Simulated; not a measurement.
# Ni2In3, r2SCAN with spin-orbit coupling: a self-consistent calculation at fixed positions

Program: an electronic-structure code (development build), plane waves with its own PAW datasets. The cell is strained, with displaced atoms. It was generated, and needn't be a real material.

## Input

Lengths are in Å, energies in eV and positions fractional. Keys for the starting density, mixing and convergence are left out.

```yaml
crystal:
  lattice:
    - [2.183622, 3.792217, -0.016482]
    - [-2.237344, 3.823234, -0.018818]
    - [0.002768, -0.024141, 5.193704]
  atoms:
    - { symbol: Ni, position: [0.302665, 0.316147, 0.156782], spin: 2, spin_axis: [0.00053, -0.00465, 0.99999] }
    - { symbol: Ni, position: [0.68942, 0.702903, 0.900691], spin: 2, spin_axis: [0.00053, -0.00465, 0.99999] }
    - { symbol: In, position: [0.34672, 0.372394, 0.692408] }
    - { symbol: In, position: [0.6146, 0.687462, 0.345998] }
    - { symbol: In, position: [0.051983, 0.890948, 0.97179] }
kpoints:
  mp_grid: { grid: [5, 5, 4], shift: [0.5, 0.0, 0.0] }
magnetization:
  noncollinear: true
  spin_orbit: true
scf:
  occupations: { method: fermi_dirac }
hamiltonian:
  pseudopotentials: { kind: paw_fr }
  xc: r2scan
basis:
  ecutwfc: 500
```

## Result

- Free energy: -28492.8053 eV per cell, -5698.5611 eV per atom (its zero depends on the PAW datasets)
- Energy extrapolated to zero smearing: -28492.7832 eV per cell
- Valence electrons: 75
- k-points at the start of the run: 100
- Spin: spinor wavefunctions, with every site's spin moment under 0.01 μB

Electrons near each atom are the smooth valence density's integral over a sphere (radii in Å: Ni 1.38, In 1.40). The spheres may overlap, only waves up to 11 Å⁻¹ are summed, and the values aren't ionic charges.

| Atom | Electrons |
|---|---|
| Ni 1 | 17.83 |
| Ni 2 | 18.15 |
| In 3 | 11.72 |
| In 4 | 11.62 |
| In 5 | 12.01 |

Long-wave Fourier components of the smooth valence density, as the integral over the cell of the density times exp(-iG·r), in electrons:

| h k l | d, Å | Re | Im |
|---|---|---|---|
| 0 0 1 | 5.194 | 22.9 | -1.04 |
| 0 1 0 | 3.847 | -13.3 | 8.25 |
| 1 1 0 | 3.807 | -19.1 | 4.29 |
| 1 0 0 | 3.800 | -13.9 | -4.60 |
| 0 1 -1 | 3.099 | 11.3 | 5.77 |
| 1 1 -1 | 3.084 | -4.65 | -1.77 |
| 0 1 1 | 3.083 | -5.00 | 7.30 |
| 1 0 -1 | 3.072 | 13.3 | -2.55 |
| 1 0 1 | 3.061 | -2.51 | 2.80 |
| 1 1 1 | 3.057 | -6.06 | 6.35 |
| 0 0 2 | 2.597 | -1.92 | 4.44 |
| 1 2 0 | 2.215 | 32.4 | 0.14 |
| 1 -1 0 | 2.210 | 35.7 | 0.67 |
| 2 1 0 | 2.188 | 34.6 | 0.50 |

This state isn't known to be the ground state.
